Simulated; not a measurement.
# Os2Hg3Sb, PBE: a self-consistent calculation at fixed positions

Program: an electronic-structure code (development build), plane waves with its own PAW datasets. The cell is a crystal's, with a point defect. It was generated, and needn't be a real material.

## Input

Lengths are in Å, energies in eV and positions fractional. Keys for the starting density, mixing and convergence are left out.

```yaml
crystal:
  lattice:
    - [6.504196, -0.114904, -0.016123]
    - [-0.070454, 3.923927, -0.038432]
    - [-0.01403, -0.054543, 5.748134]
  atoms:
    - { symbol: Os, position: [0.027188, 0.067242, 0.16599] }
    - { symbol: Os, position: [0.476263, 0.474854, 0.852551] }
    - { symbol: Hg, position: [0.77314, 0.995695, 0.663478] }
    - { symbol: Sb, position: [0.205832, 0.012742, 0.641291] }
    - { symbol: Hg, position: [0.320913, 0.582787, 0.423487] }
    - { symbol: Hg, position: [0.680079, 0.595929, 0.407786] }
kpoints:
  mp_grid: { grid: [3, 5, 3], shift: [0.5, 0.5, 0.0] }
magnetization:
  spin_polarized: false
scf:
  occupations: { method: fermi_dirac }
  lower_state_search: "off"
hamiltonian:
  pseudopotentials: { kind: paw }
  xc: pbe
basis:
  ecutwfc: 420
```

## Result

- Free energy: -70679.2220 eV per cell, -11779.8703 eV per atom (its zero depends on the PAW datasets)
- Energy extrapolated to zero smearing: -70679.1178 eV per cell
- Valence electrons: 107
- k-points at the start of the run: 23
- Spin: not polarised

Electrons near each atom are the smooth valence density's integral over a sphere (radii in Å: Os 1.40, Hg 1.40, Sb 1.40). The spheres may overlap, only waves up to 11 Å⁻¹ are summed, and the values aren't ionic charges.

| Atom | Electrons |
|---|---|
| Os 1 | 14.22 |
| Os 2 | 14.45 |
| Hg 3 | 18.99 |
| Sb 4 | 13.47 |
| Hg 5 | 19.22 |
| Hg 6 | 19.15 |

Long-wave Fourier components of the smooth valence density, as its integral over the cell times exp(-iG·r), in electrons:

| h k l | d, Å | Re | Im |
|---|---|---|---|
| 1 0 0 | 6.501 | -9.17 | 0.71 |
| 0 0 1 | 5.747 | -31.8 | 6.22 |
| 1 0 -1 | 4.317 | 11.3 | 5.97 |
| 1 0 1 | 4.294 | 3.26 | -11.3 |
| 0 1 0 | 3.921 | -0.56 | 9.03 |
| 1 -1 0 | 3.412 | 36.6 | 13.6 |
| 1 1 0 | 3.306 | 29.9 | -4.11 |
| 0 1 -1 | 3.269 | 0.00 | -29.3 |
| 2 0 0 | 3.251 | -19.0 | -1.45 |
| 0 1 1 | 3.210 | 10.4 | -0.34 |
| 1 -1 1 | 2.952 | -1.35 | -7.23 |
| 1 -1 -1 | 2.916 | -1.82 | -4.28 |
| 1 1 -1 | 2.890 | 12.9 | 2.69 |
| 0 0 2 | 2.874 | -2.45 | 2.63 |

This state isn't known to be the ground state.
